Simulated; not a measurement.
# ReTl2Cl6, LDA: a self-consistent calculation at fixed positions

Program: an electronic-structure code (development build), plane waves with its own PAW datasets. The cell is a known structure type with other elements put in, at an estimated volume. It was generated, and needn't be a real material.

## Input

Lengths are in Å, energies in eV and positions fractional. Keys for the starting density, mixing and convergence are left out.

```yaml
crystal:
  lattice:
    - [0.0, 4.830873, 4.830873]
    - [4.830873, 0.0, 4.830873]
    - [4.830873, 4.830873, 0.0]
  atoms:
    - { symbol: Re, position: [0.0, 0.0, 0.0] }
    - { symbol: Tl, position: [0.25, 0.25, 0.25] }
    - { symbol: Tl, position: [0.75, 0.75, 0.75] }
    - { symbol: Cl, position: [0.765, 0.235, 0.235] }
    - { symbol: Cl, position: [0.235, 0.765, 0.235] }
    - { symbol: Cl, position: [0.235, 0.765, 0.765] }
    - { symbol: Cl, position: [0.765, 0.235, 0.765] }
    - { symbol: Cl, position: [0.235, 0.235, 0.765] }
    - { symbol: Cl, position: [0.765, 0.765, 0.235] }
kpoints:
  mp_grid: { grid: [3, 3, 3], shift: [0.0, 0.0, 0.0] }
magnetization:
  spin_polarized: false
scf:
  occupations: { method: fermi_dirac, width: 0.0691 }
  lower_state_search: "off"
hamiltonian:
  pseudopotentials: { kind: paw }
  xc: lda
basis:
  ecutwfc: 420
```

## Result

- Free energy: -39171.8293 eV per cell, -4352.4255 eV per atom (its zero depends on the PAW datasets)
- Energy extrapolated to zero smearing: -39171.7617 eV per cell
- Valence electrons: 83
- k-points at the start of the run: 4
- Spin: not polarised

Electrons near each atom are the smooth valence density's integral over a sphere (radii in Å: Re 1.40, Tl 1.40, Cl 1.28). The spheres may overlap, only waves up to 11 Å⁻¹ are summed, and the values aren't ionic charges.

| Atom | Electrons |
|---|---|
| Re 1 | 14.10 |
| Tl 2 | 11.09 |
| Tl 3 | 11.09 |
| Cl 4 | 6.26 |
| Cl 5 | 6.26 |
| Cl 6 | 6.26 |
| Cl 7 | 6.26 |
| Cl 8 | 6.26 |
| Cl 9 | 6.26 |

Long-wave Fourier components of the smooth valence density, as its integral over the cell times exp(-iG·r), in electrons:

| h k l | d, Å | Re | Im |
|---|---|---|---|
| 0 0 1 | 5.578 | 15.5 | 0.00 |
| 0 1 0 | 5.578 | 15.5 | 0.00 |
| 1 0 0 | 5.578 | 15.5 | 0.00 |
| 1 1 1 | 5.578 | 15.5 | 0.00 |
| 0 1 1 | 4.831 | 2.80 | 0.00 |
| 1 0 1 | 4.831 | 2.80 | 0.00 |
| 1 1 0 | 4.831 | 2.80 | 0.00 |
| 0 1 -1 | 3.416 | 16.8 | 0.00 |
| 1 0 -1 | 3.416 | 16.8 | 0.00 |
| 1 1 2 | 3.416 | 16.8 | 0.00 |
| 1 2 1 | 3.416 | 16.8 | 0.00 |
| 1 -1 0 | 3.416 | 16.8 | 0.00 |
| 2 1 1 | 3.416 | 16.8 | 0.00 |
| 0 1 2 | 2.913 | 7.30 | 0.00 |

This state isn't known to be the ground state.
